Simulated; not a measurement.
# CrMn3, PBE +U with spin-orbit coupling: a self-consistent calculation at fixed positions

Program: an electronic-structure code (development build), plane waves with its own PAW datasets. The cell is a known structure type with other elements put in, at an estimated volume. It was generated, and needn't be a real material.

## Input

Lengths are in Å, energies in eV and positions fractional. Keys for the starting density, mixing and convergence are left out.

```yaml
crystal:
  lattice:
    - [0.0, 3.684785, 0.0]
    - [3.684785, 0.0, 0.0]
    - [1.842392, 1.842392, -3.771306]
  atoms:
    - { symbol: Cr, position: [0.0, 0.0, 0.0], spin: 3, spin_axis: [0.40193, 0.40193, -0.82274] }
    - { symbol: Mn, position: [0.5, 0.5, 0.0], spin: 4.5, spin_axis: [0.40193, 0.40193, -0.82274] }
    - { symbol: Mn, position: [0.75, 0.25, 0.5], spin: 4.5, spin_axis: [0.40193, 0.40193, -0.82274] }
    - { symbol: Mn, position: [0.25, 0.75, 0.5], spin: 4.5, spin_axis: [0.40193, 0.40193, -0.82274] }
kpoints:
  mp_grid: { grid: [5, 5, 5], shift: [0.0, 0.0, 0.5] }
magnetization:
  noncollinear: true
  spin_orbit: true
scf:
  occupations: { method: fermi_dirac }
hamiltonian:
  pseudopotentials: { kind: paw_fr }
  xc: pbe
  hubbard:
    projectors: all-electron-ortho-atomic
    sites:
      - { species: Cr, l: d, u_eff: 5.76 }
      - { species: Mn, l: d, u_eff: 3.05 }
basis:
  ecutwfc: 420
```

## Result

- Free energy: -15065.1822 eV per cell, -3766.2955 eV per atom (its zero depends on the PAW datasets)
- Energy extrapolated to zero smearing: -15065.1462 eV per cell
- Valence electrons: 59
- k-points at the start of the run: 125 (the crystal's symmetry wasn't imposed)
- Spin: spinor wavefunctions
- Total spin moment of the cell: about (-2.8, -2.8, -0.6) μB

Electrons near each atom are the smooth valence density's integral over a sphere (radii in Å: Cr 1.40, Mn 1.40). The spheres may overlap, only waves up to 11 Å⁻¹ are summed, and the values aren't ionic charges. The spin moments are the program's own, under a smooth weight round each atom that overlaps its neighbours', so an atom can show some of a neighbour's spin and they needn't add up to the total.

| Atom | Electrons | Spin moment (x, y, z), μB |
|---|---|---|
| Cr 1 | 13.66 | 2.09, 2.09, 1.96 |
| Mn 2 | 14.71 | -0.14, -0.14, -3.33 |
| Mn 3 | 14.69 | -2.38, -2.40, 0.34 |
| Mn 4 | 14.69 | -2.40, -2.38, 0.34 |

Eigenvalues of the Hubbard occupation matrices (spin and orbital together):

- Cr 1 3d: 0.06 0.07 0.07 0.07 0.07 0.91 0.92 0.92 0.94 0.94
- Mn 2 3d: 0.09 0.10 0.11 0.19 0.43 0.94 0.94 0.96 0.96 0.96
- Mn 3 3d: 0.09 0.09 0.20 0.28 0.28 0.94 0.96 0.96 0.96 0.98
- Mn 4 3d: 0.09 0.09 0.20 0.28 0.28 0.94 0.96 0.96 0.96 0.98

Long-wave Fourier components of the smooth valence density, as its integral over the cell times exp(-iG·r), in electrons:

| h k l | d, Å | Re | Im |
|---|---|---|---|
| 0 0 1 | 3.771 | -0.98 | 0.00 |
| 0 1 0 | 3.311 | -0.97 | 0.00 |
| 1 0 0 | 3.311 | -0.97 | 0.00 |
| 0 1 1 | 3.311 | -0.97 | 0.00 |
| 1 0 1 | 3.311 | -0.97 | 0.00 |
| 1 -1 0 | 2.606 | -0.90 | 0.00 |
| 1 1 1 | 2.606 | -0.90 | 0.00 |
| 1 1 0 | 2.144 | 31.2 | 0.00 |
| 1 -1 1 | 2.144 | 31.2 | 0.00 |
| 1 -1 -1 | 2.144 | 31.2 | 0.00 |
| 1 1 2 | 2.144 | 31.2 | 0.00 |
| 0 1 -1 | 2.077 | -0.87 | 0.00 |
| 1 0 -1 | 2.077 | -0.87 | 0.00 |
| 0 1 2 | 2.077 | -0.86 | 0.00 |

A later search on this cell and these settings reached a lower state, so the state above isn't the ground state.
